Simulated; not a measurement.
# Ag11Ca12As12, r2SCAN: a self-consistent calculation at fixed positions

Program: an electronic-structure code (development build), plane waves with its own PAW datasets. The cell is a crystal's, with a point defect. It was generated, and needn't be a real material.

## Input

Lengths are in Å, energies in eV and positions fractional. Keys for the starting density, mixing and convergence are left out.

```yaml
crystal:
  lattice:
    - [10.885499, 6.272985, -0.022076]
    - [-3.598776, 6.221502, -0.021898]
    - [-0.000105, -0.030036, 8.627778]
  atoms:
    - { symbol: Ag, position: [0.104594, 0.875582, 0.002089] }
    - { symbol: Ag, position: [0.12539, 0.871292, 0.518266] }
    - { symbol: Ag, position: [0.623309, 0.392515, 0.995212] }
    - { symbol: Ag, position: [0.391457, 0.379508, 0.008043] }
    - { symbol: Ag, position: [0.393798, 0.367761, 0.517855] }
    - { symbol: Ag, position: [0.87035, 0.866129, 0.985158] }
    - { symbol: Ag, position: [0.875747, 0.901337, 0.487051] }
    - { symbol: Ag, position: [0.012924, 0.255684, 0.983634] }
    - { symbol: Ag, position: [0.022311, 0.217288, 0.481385] }
    - { symbol: Ag, position: [0.492341, 0.724263, 0.053784] }
    - { symbol: Ag, position: [0.497139, 0.751699, 0.476362] }
    - { symbol: Ca, position: [0.303088, 0.711137, 0.269789] }
    - { symbol: Ca, position: [0.283251, 0.716015, 0.76812] }
    - { symbol: Ca, position: [0.798355, 0.196469, 0.23802] }
    - { symbol: Ca, position: [0.799734, 0.200616, 0.721272] }
    - { symbol: Ca, position: [0.213239, 0.238908, 0.2476] }
    - { symbol: Ca, position: [0.217693, 0.189109, 0.723598] }
    - { symbol: Ca, position: [0.695278, 0.700912, 0.196909] }
    - { symbol: Ca, position: [0.706264, 0.693745, 0.759426] }
    - { symbol: Ca, position: [0.990228, 0.604428, 0.256121] }
    - { symbol: Ca, position: [0.009446, 0.571086, 0.745357] }
    - { symbol: Ca, position: [0.513387, 0.106117, 0.235317] }
    - { symbol: Ca, position: [0.499402, 0.09336, 0.751893] }
    - { symbol: As, position: [0.153471, 0.487012, 0.010541] }
    - { symbol: As, position: [0.176048, 0.481811, 0.498017] }
    - { symbol: As, position: [0.664503, 0.996794, 0.0045] }
    - { symbol: As, position: [0.661027, 0.955411, 0.516192] }
    - { symbol: As, position: [0.324858, 0.01089, 0.018459] }
    - { symbol: As, position: [0.343021, 0.990574, 0.503243] }
    - { symbol: As, position: [0.845466, 0.489798, 0.003196] }
    - { symbol: As, position: [0.830106, 0.493729, 0.519442] }
    - { symbol: As, position: [0.001141, 0.024182, 0.265506] }
    - { symbol: As, position: [0.995921, 0.002466, 0.742239] }
    - { symbol: As, position: [0.496814, 0.498359, 0.244994] }
    - { symbol: As, position: [0.517986, 0.524546, 0.765334] }
kpoints:
  mp_grid: { grid: [2, 3, 2], shift: [0.0, 0.5, 0.5] }
magnetization:
  spin_polarized: false
scf:
  occupations: { method: fermi_dirac }
  lower_state_search: "off"
hamiltonian:
  pseudopotentials: { kind: paw }
  xc: r2scan
basis:
  ecutwfc: 500
```

## Result

- Free energy: -163905.9556 eV per cell, -4683.0273 eV per atom (its zero depends on the PAW datasets)
- Energy extrapolated to zero smearing: -163905.8383 eV per cell
- Valence electrons: 509
- k-points at the start of the run: 6
- Spin: not polarised

Electrons near each atom are the smooth valence density's integral over a sphere (radii in Å: Ag 1.40, Ca 1.40, As 1.40). The spheres may overlap, only waves up to 11 Å⁻¹ are summed, and the values aren't ionic charges.

| Atom | Electrons |
|---|---|
| Ag 1 | 18.03 |
| Ag 2 | 18.08 |
| Ag 3 | 18.15 |
| Ag 4 | 18.13 |
| Ag 5 | 18.03 |
| Ag 6 | 18.07 |
| Ag 7 | 18.10 |
| Ag 8 | 18.17 |
| Ag 9 | 18.26 |
| Ag 10 | 18.27 |
| Ag 11 | 18.15 |
| Ca 12 | 8.47 |
| Ca 13 | 8.39 |
| Ca 14 | 8.42 |
| Ca 15 | 8.46 |
| Ca 16 | 8.49 |
| Ca 17 | 8.46 |
| Ca 18 | 8.52 |
| Ca 19 | 8.53 |
| Ca 20 | 8.41 |
| Ca 21 | 8.44 |
| Ca 22 | 8.46 |
| Ca 23 | 8.40 |
| As 24 | 14.22 |
| As 25 | 14.19 |
| As 26 | 14.21 |
| As 27 | 14.15 |
| As 28 | 14.11 |
| As 29 | 14.20 |
| As 30 | 14.18 |
| As 31 | 14.07 |
| As 32 | 14.29 |
| As 33 | 14.15 |
| As 34 | 14.39 |
| As 35 | 14.12 |

Long-wave Fourier components of the smooth valence density, as its integral over the cell times exp(-iG·r), in electrons:

| h k l | d, Å | Re | Im |
|---|---|---|---|
| 1 0 0 | 12.563 | 10.5 | -12.1 |
| 0 0 1 | 8.628 | 18.5 | -4.88 |
| 0 1 0 | 7.187 | 11.2 | 11.0 |
| 1 0 -1 | 7.124 | -8.46 | 8.48 |
| 1 0 1 | 7.101 | -16.6 | 27.9 |
| 2 0 0 | 6.282 | 58.4 | 9.62 |
| 1 -1 0 | 6.243 | 60.2 | 20.7 |
| 1 1 0 | 6.234 | 29.9 | -7.71 |
| 0 1 -1 | 5.539 | -28.9 | -10.6 |
| 0 1 1 | 5.506 | -23.6 | -7.40 |
| 2 0 -1 | 5.087 | -0.42 | -7.44 |
| 1 1 -1 | 5.070 | 15.0 | 3.25 |
| 2 0 1 | 5.070 | 9.14 | -27.2 |
| 1 -1 1 | 5.066 | 15.0 | -22.4 |

This state isn't known to be the ground state.
